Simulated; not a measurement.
# Pt4Tl2Se6, PBE: a self-consistent calculation at fixed positions

Program: an electronic-structure code (development build), plane waves with its own PAW datasets. The cell is a known structure type with other elements put in, then strained and with its atoms displaced. It was generated, and needn't be a real material.

## Input

Lengths are in Å, energies in eV and positions fractional. Keys for the starting density, mixing and convergence are left out.

```yaml
crystal:
  lattice:
    - [7.354942, 0.022733, 0.132455]
    - [0.022733, 7.474825, 0.01524]
    - [0.095461, 0.010984, 5.138567]
  atoms:
    - { symbol: Pt, position: [0.023524, 0.993594, 0.010893] }
    - { symbol: Pt, position: [0.515463, 0.008242, 0.997264] }
    - { symbol: Pt, position: [0.999387, 0.483283, 0.027101] }
    - { symbol: Pt, position: [0.48696, 0.494749, 0.983299] }
    - { symbol: Tl, position: [0.337144, 0.665026, 0.347178] }
    - { symbol: Tl, position: [0.670838, 0.328031, 0.632782] }
    - { symbol: Se, position: [0.821471, 0.167262, 0.235878] }
    - { symbol: Se, position: [0.836439, 0.64582, 0.237113] }
    - { symbol: Se, position: [0.368055, 0.170682, 0.241379] }
    - { symbol: Se, position: [0.170305, 0.826859, 0.767205] }
    - { symbol: Se, position: [0.638951, 0.824743, 0.753969] }
    - { symbol: Se, position: [0.188027, 0.358443, 0.762816] }
kpoints:
  mp_grid: { grid: [3, 3, 4], shift: [0.0, 0.5, 0.5] }
magnetization:
  spin_polarized: false
scf:
  occupations: { method: fermi_dirac }
  lower_state_search: "off"
hamiltonian:
  pseudopotentials: { kind: paw }
  xc: pbe
basis:
  ecutwfc: 420
```

## Result

- Free energy: -105785.6502 eV per cell, -8815.4709 eV per atom (its zero depends on the PAW datasets)
- Energy extrapolated to zero smearing: -105785.5135 eV per cell
- Valence electrons: 194
- k-points at the start of the run: 18
- Spin: not polarised

Electrons near each atom are the smooth valence density's integral over a sphere (radii in Å: Pt 1.40, Tl 1.40, Se 1.40). The spheres may overlap, only waves up to 11 Å⁻¹ are summed, and the values aren't ionic charges.

| Atom | Electrons |
|---|---|
| Pt 1 | 17.37 |
| Pt 2 | 17.76 |
| Pt 3 | 17.69 |
| Pt 4 | 16.94 |
| Tl 5 | 11.32 |
| Tl 6 | 11.33 |
| Se 7 | 15.16 |
| Se 8 | 15.64 |
| Se 9 | 15.54 |
| Se 10 | 15.50 |
| Se 11 | 15.47 |
| Se 12 | 15.31 |

Long-wave Fourier components of the smooth valence density, as its integral over the cell times exp(-iG·r), in electrons:

| h k l | d, Å | Re | Im |
|---|---|---|---|
| 0 1 0 | 7.475 | -1.49 | -1.96 |
| 1 0 0 | 7.351 | -4.17 | -2.07 |
| 1 1 0 | 5.257 | -5.75 | 4.53 |
| 1 -1 0 | 5.226 | -4.39 | -0.61 |
| 0 0 1 | 5.136 | 53.0 | -2.52 |
| 1 0 1 | 4.284 | 20.8 | -8.27 |
| 0 1 1 | 4.241 | -6.71 | -1.39 |
| 0 1 -1 | 4.225 | 19.1 | -0.97 |
| 1 0 -1 | 4.140 | -7.20 | 1.84 |
| 0 2 0 | 3.737 | 9.57 | 2.14 |
| 1 1 1 | 3.728 | -9.81 | 3.17 |
| 1 -1 1 | 3.706 | -8.43 | 4.53 |
| 2 0 0 | 3.676 | 10.0 | -1.95 |
| 1 1 -1 | 3.622 | -11.2 | -1.12 |

This state isn't known to be the ground state.
